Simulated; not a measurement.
# CuLaO2Rh3Lu3, PBE +U: a self-consistent calculation at fixed positions

Program: an electronic-structure code (development build), plane waves with its own PAW datasets. The cell is a stack of two films. It was generated, and needn't be a real material.

## Input

Lengths are in Å, energies in eV and positions fractional. Keys for the starting density, mixing and convergence are left out.

```yaml
crystal:
  lattice:
    - [3.628134, 0.006736, 0.000897]
    - [-0.010182, -5.478545, 0.004066]
    - [0.002611, -0.007831, 10.536079]
  atoms:
    - { symbol: Cu, position: [0.692699, 0.026817, 0.182546] }
    - { symbol: La, position: [0.194334, 0.530313, 0.172882] }
    - { symbol: O, position: [0.692685, 0.303486, 0.253064] }
    - { symbol: O, position: [0.696829, 0.745062, 0.106337] }
    - { symbol: Rh, position: [0.174535, 0.956953, 0.503975] }
    - { symbol: Rh, position: [0.200374, 0.453588, 0.686785] }
    - { symbol: Rh, position: [0.180704, 0.945399, 0.872513] }
    - { symbol: Lu, position: [0.685287, 0.440818, 0.50102] }
    - { symbol: Lu, position: [0.707476, 0.952728, 0.684363] }
    - { symbol: Lu, position: [0.704641, 0.441608, 0.869347] }
kpoints:
  mp_grid: { grid: [5, 4, 2], shift: [0.5, 0.5, 0.5] }
magnetization:
  spin_polarized: true
scf:
  occupations: { method: fermi_dirac }
hamiltonian:
  pseudopotentials: { kind: paw }
  xc: pbe
  hubbard:
    projectors: all-electron-ortho-atomic
    sites: [{ species: Cu, l: d, u_eff: 3.04 }]
basis:
  ecutwfc: 420
```

## Result

- Free energy: -77419.3767 eV per cell, -7741.9377 eV per atom (its zero depends on the PAW datasets)
- Energy extrapolated to zero smearing: -77419.2816 eV per cell
- Valence electrons: 168
- k-points at the start of the run: 20
- Spin: collinear, with every site's spin moment under 0.01 μB

Electrons near each atom are the smooth valence density's integral over a sphere (radii in Å: Cu 1.40, La 1.40, O 0.95, Rh 1.40, Lu 1.40). The spheres may overlap, only waves up to 11 Å⁻¹ are summed, and the values aren't ionic charges.

| Atom | Electrons |
|---|---|
| Cu 1 | 19.71 |
| La 2 | 8.42 |
| O 3 | 5.77 |
| O 4 | 5.75 |
| Rh 5 | 16.12 |
| Rh 6 | 16.35 |
| Rh 7 | 16.07 |
| Lu 8 | 22.88 |
| Lu 9 | 23.16 |
| Lu 10 | 22.91 |

Eigenvalues of the Hubbard occupation matrices (spin up; spin down):

- Cu 1 3d: 0.84 0.98 0.99 0.99 1.00; 0.84 0.98 0.99 0.99 1.00

Long-wave Fourier components of the smooth valence density, as its integral over the cell times exp(-iG·r), in electrons:

| h k l | d, Å | Re | Im |
|---|---|---|---|
| 0 0 1 | 10.536 | -11.8 | 31.8 |
| 0 1 0 | 5.479 | 1.80 | -5.78 |
| 0 0 2 | 5.268 | -10.8 | -15.6 |
| 0 1 1 | 4.864 | -0.52 | -0.72 |
| 0 1 -1 | 4.858 | 5.49 | 10.7 |
| 0 1 2 | 3.800 | -6.20 | -15.8 |
| 0 1 -2 | 3.795 | -22.8 | 21.0 |
| 1 0 0 | 3.628 | -10.2 | 38.8 |
| 0 0 3 | 3.512 | -47.1 | 16.2 |
| 1 0 1 | 3.431 | 5.20 | 7.64 |
| 1 0 -1 | 3.430 | -5.80 | -2.27 |
| 1 -1 0 | 3.030 | -5.94 | -13.1 |
| 1 1 0 | 3.020 | 18.9 | -1.20 |
| 1 0 2 | 2.989 | 11.9 | -4.23 |

This state isn't known to be the ground state.
